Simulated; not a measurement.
# Co2SnDy, PBE with spin-orbit coupling: a self-consistent calculation at fixed positions

Program: an electronic-structure code (development build), plane waves with its own PAW datasets. The cell is a known structure type with other elements put in, then strained and with its atoms displaced. It was generated, and needn't be a real material.

## Input

Lengths are in Å, energies in eV and positions fractional. Keys for the starting density, mixing and convergence are left out.

```yaml
crystal:
  lattice:
    - [-0.012413, 3.262689, 3.175482]
    - [3.209236, -0.005978, 3.169048]
    - [3.204382, 3.2514, -0.001124]
  atoms:
    - { symbol: Co, position: [0.253684, 0.276945, 0.224832], spin: 3, spin_axis: [0.70194, 0.71224, -0.00025] }
    - { symbol: Co, position: [0.777666, 0.776155, 0.707736], spin: 3, spin_axis: [0.70194, 0.71224, -0.00025] }
    - { symbol: Sn, position: [0.504365, 0.483101, 0.50857] }
    - { symbol: Dy, position: [0.003788, 0.977711, 0.030331], spin: 5, spin_axis: [0.70194, 0.71224, -0.00025] }
kpoints:
  mp_grid: { grid: [5, 5, 5], shift: [0.0, 0.0, 0.5] }
magnetization:
  noncollinear: true
  spin_orbit: true
scf:
  occupations: { method: fermi_dirac }
hamiltonian:
  pseudopotentials: { kind: paw_fr }
  xc: pbe
basis:
  ecutwfc: 420
```

## Result

- Free energy: -26897.2024 eV per cell, -6724.3006 eV per atom (its zero depends on the PAW datasets)
- Energy extrapolated to zero smearing: -26897.0879 eV per cell
- Valence electrons: 68
- k-points at the start of the run: 125
- Spin: spinor wavefunctions
- Total spin moment of the cell: about (5.8, 1.2, 2.2) μB

Electrons near each atom are the smooth valence density's integral over a sphere (radii in Å: Co 1.39, Sn 1.40, Dy 1.40). The spheres may overlap, only waves up to 11 Å⁻¹ are summed, and the values aren't ionic charges. The spin moments are the program's own, under a smooth weight round each atom that overlaps its neighbours', so an atom can show some of a neighbour's spin and they needn't add up to the total.

| Atom | Electrons | Spin moment (x, y, z), μB |
|---|---|---|
| Co 1 | 16.62 | 0.82, 0.16, 0.31 |
| Co 2 | 16.64 | 0.80, 0.15, 0.30 |
| Sn 3 | 12.46 | -0.01, 0.00, 0.00 |
| Dy 4 | 18.09 | 4.15, 0.83, 1.61 |

Long-wave Fourier components of the smooth valence density, as its integral over the cell times exp(-iG·r), in electrons:

| h k l | d, Å | Re | Im |
|---|---|---|---|
| 1 0 0 | 3.724 | 6.92 | -0.28 |
| 0 1 0 | 3.713 | 4.66 | 1.02 |
| 0 0 1 | 3.706 | 3.10 | -2.55 |
| 1 1 1 | 3.705 | 4.24 | -1.28 |
| 1 0 1 | 3.260 | -4.40 | -6.56 |
| 0 1 1 | 3.213 | -4.26 | -1.40 |
| 1 1 0 | 3.173 | -3.47 | 9.03 |
| 1 -1 0 | 2.295 | 37.1 | -0.98 |
| 1 1 2 | 2.282 | 36.6 | 0.61 |
| 2 1 1 | 2.276 | 36.8 | -4.18 |
| 0 1 -1 | 2.272 | 35.0 | -3.69 |
| 1 0 -1 | 2.260 | 35.6 | -4.63 |
| 1 2 1 | 2.255 | 36.3 | -3.19 |
| 2 0 1 | 1.962 | 1.22 | -1.46 |

This state isn't known to be the ground state. An open f shell has many self-consistent states, and a run often ends in a higher one.
